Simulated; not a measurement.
# La4As4Cu4S4, a composed functional: a self-consistent calculation at fixed positions

Program: an electronic-structure code (development build), plane waves with its own PAW datasets. The cell is a known structure type with other elements put in, at an estimated volume. It was generated, and needn't be a real material.

## Input

Lengths are in Å, energies in eV and positions fractional. Keys for the starting density, mixing and convergence are left out.

```yaml
crystal:
  lattice:
    - [6.284027, 0.0, 0.0]
    - [0.0, 7.516259, 0.0]
    - [-0.635213, 0.0, 7.195426]
  atoms:
    - { symbol: La, position: [0.35383, 0.03108, 0.22166] }
    - { symbol: La, position: [0.64617, 0.53108, 0.27834] }
    - { symbol: La, position: [0.64617, 0.96892, 0.77834] }
    - { symbol: La, position: [0.35383, 0.46892, 0.72166] }
    - { symbol: As, position: [0.12498, 0.39784, 0.27801] }
    - { symbol: As, position: [0.87502, 0.89784, 0.22199] }
    - { symbol: As, position: [0.87502, 0.60216, 0.72199] }
    - { symbol: As, position: [0.12498, 0.10216, 0.77801] }
    - { symbol: Cu, position: [0.06688, 0.66396, 0.04289] }
    - { symbol: Cu, position: [0.93312, 0.16396, 0.45711] }
    - { symbol: Cu, position: [0.93312, 0.33604, 0.95711] }
    - { symbol: Cu, position: [0.06688, 0.83604, 0.54289] }
    - { symbol: S, position: [0.59187, 0.27128, 0.00154] }
    - { symbol: S, position: [0.40813, 0.77128, 0.49846] }
    - { symbol: S, position: [0.40813, 0.72872, 0.99846] }
    - { symbol: S, position: [0.59187, 0.22872, 0.50154] }
kpoints:
  mp_grid: { grid: [3, 3, 3], shift: [0.5, 0.0, 0.5] }
magnetization:
  spin_polarized: false
scf:
  occupations: { method: fermi_dirac }
  lower_state_search: "off"
hamiltonian:
  pseudopotentials: { kind: paw }
  xc: { exchange: { rpw86: 0.87, b88: 0.13 }, correlation: pbesol }
basis:
  ecutwfc: 420
```

## Result

- Free energy: -75134.3580 eV per cell, -4695.8974 eV per atom (its zero depends on the PAW datasets)
- Energy extrapolated to zero smearing: -75134.2102 eV per cell
- Valence electrons: 204
- k-points at the start of the run: 10
- Spin: not polarised

Electrons near each atom are the smooth valence density's integral over a sphere (radii in Å: La 1.40, As 1.40, Cu 1.40, S 1.32). The spheres may overlap, only waves up to 11 Å⁻¹ are summed, and the values aren't ionic charges.

| Atom | Electrons |
|---|---|
| La 1 | 8.23 |
| La 2 | 8.23 |
| La 3 | 8.23 |
| La 4 | 8.23 |
| As 5 | 14.06 |
| As 6 | 14.06 |
| As 7 | 14.06 |
| As 8 | 14.06 |
| Cu 9 | 18.62 |
| Cu 10 | 18.62 |
| Cu 11 | 18.62 |
| Cu 12 | 18.62 |
| S 13 | 5.55 |
| S 14 | 5.55 |
| S 15 | 5.55 |
| S 16 | 5.55 |

Long-wave Fourier components of the smooth valence density, as its integral over the cell times exp(-iG·r), in electrons:

| h k l | d, Å | Re | Im |
|---|---|---|---|
| 1 0 0 | 6.260 | 65.8 | 0.00 |
| 0 1 1 | 5.198 | -24.1 | 0.00 |
| 0 1 -1 | 5.198 | -24.1 | 0.00 |
| 1 1 0 | 4.810 | 7.51 | 0.00 |
| 1 -1 0 | 4.810 | -7.51 | 0.00 |
| 1 1 -1 | 4.130 | -37.1 | 0.00 |
| 1 -1 -1 | 4.130 | -37.1 | 0.00 |
| 1 1 1 | 3.880 | -13.1 | 0.00 |
| 1 -1 1 | 3.880 | -13.1 | 0.00 |
| 0 2 0 | 3.758 | -10.6 | 0.00 |
| 0 0 2 | 3.598 | 5.67 | 0.00 |
| 0 2 1 | 3.331 | 19.4 | 0.00 |
| 0 2 -1 | 3.331 | -19.4 | 0.00 |
| 0 1 2 | 3.245 | 33.7 | 0.00 |

This state isn't known to be the ground state.
